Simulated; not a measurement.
# Se2TiEu3, a composed functional +U: a self-consistent calculation at fixed positions

Program: an electronic-structure code (development build), plane waves with its own PAW datasets. The cell is a stack of two films. It was generated, and needn't be a real material.

## Input

Lengths are in Å, energies in eV and positions fractional. Keys for the starting density, mixing and convergence are left out.

```yaml
crystal:
  lattice:
    - [3.661976, 0.036113, -0.127776]
    - [-1.477064, 3.354785, 0.124137]
    - [-0.569802, 0.351545, 16.566781]
  atoms:
    - { symbol: Se, position: [0.552491, 0.129212, 0.041373] }
    - { symbol: Se, position: [0.836455, 0.761467, 0.185569] }
    - { symbol: Ti, position: [0.206446, 0.46874, 0.26431] }
    - { symbol: Eu, position: [0.343542, 0.227633, 0.417345] }
    - { symbol: Eu, position: [0.782372, 0.650392, 0.662972] }
    - { symbol: Eu, position: [0.187099, 0.100013, 0.882814] }
kpoints:
  mp_grid: { grid: [5, 5, 1], shift: [0.0, 0.5, 0.0] }
magnetization:
  spin_polarized: false
scf:
  occupations: { method: fermi_dirac }
hamiltonian:
  pseudopotentials: { kind: paw }
  xc:
    exchange: { pbe: { weight: 1.0, kappa: 1.125, mu: 0.1255 } }
    correlation: lda
  hubbard:
    projectors: atomic
    sites:
      - { species: Eu, l: f, u_eff: 4.92 }
      - { species: Ti, l: d, u_eff: 5.74 }
basis:
  ecutwfc: 420
```

## Result

- Free energy: -39570.1213 eV per cell, -6595.0202 eV per atom (its zero depends on the PAW datasets)
- Energy extrapolated to zero smearing: -39569.8842 eV per cell
- Valence electrons: 95
- k-points at the start of the run: 13
- Spin: not polarised

Electrons near each atom are the smooth valence density's integral over a sphere (radii in Å: Se 1.40, Ti 1.40, Eu 1.40). The spheres may overlap, only waves up to 11 Å⁻¹ are summed, and the values aren't ionic charges.

| Atom | Electrons |
|---|---|
| Se 1 | 14.79 |
| Se 2 | 15.17 |
| Ti 3 | 10.90 |
| Eu 4 | 14.73 |
| Eu 5 | 14.64 |
| Eu 6 | 14.65 |

Eigenvalues of the Hubbard occupation matrices (for one spin):

- Ti 3 3d: 0.08 0.12 0.17 0.66 0.74
- Eu 4 4f: 0.00 0.01 0.01 0.21 1.00 1.00 1.00
- Eu 5 4f: 0.00 0.00 0.00 0.24 1.00 1.00 1.00
- Eu 6 4f: 0.00 0.00 0.01 0.18 1.00 1.00 1.00

Long-wave Fourier components of the smooth valence density, as its integral over the cell times exp(-iG·r), in electrons:

| h k l | d, Å | Re | Im |
|---|---|---|---|
| 0 0 1 | 16.525 | 9.70 | -13.2 |
| 0 0 2 | 8.263 | -5.87 | -1.55 |
| 0 0 3 | 5.508 | 5.07 | 2.80 |
| 0 0 4 | 4.131 | -10.3 | 21.2 |
| 0 1 0 | 3.367 | 4.93 | -6.42 |
| 1 0 0 | 3.363 | -2.52 | -2.01 |
| 0 1 1 | 3.327 | 15.7 | 1.21 |
| 1 0 -1 | 3.326 | 2.40 | 0.88 |
| 0 0 5 | 3.305 | 6.14 | -33.1 |
| 0 1 -1 | 3.271 | 17.8 | -7.97 |
| 1 0 1 | 3.266 | -5.43 | 5.70 |
| 1 0 -2 | 3.167 | -53.9 | -4.58 |
| 0 1 2 | 3.166 | 43.7 | -14.1 |
| 0 1 -2 | 3.072 | -7.95 | -30.8 |

A later search on this cell and these settings reached a state 1.5 meV per atom lower, so the state above isn't the ground state.
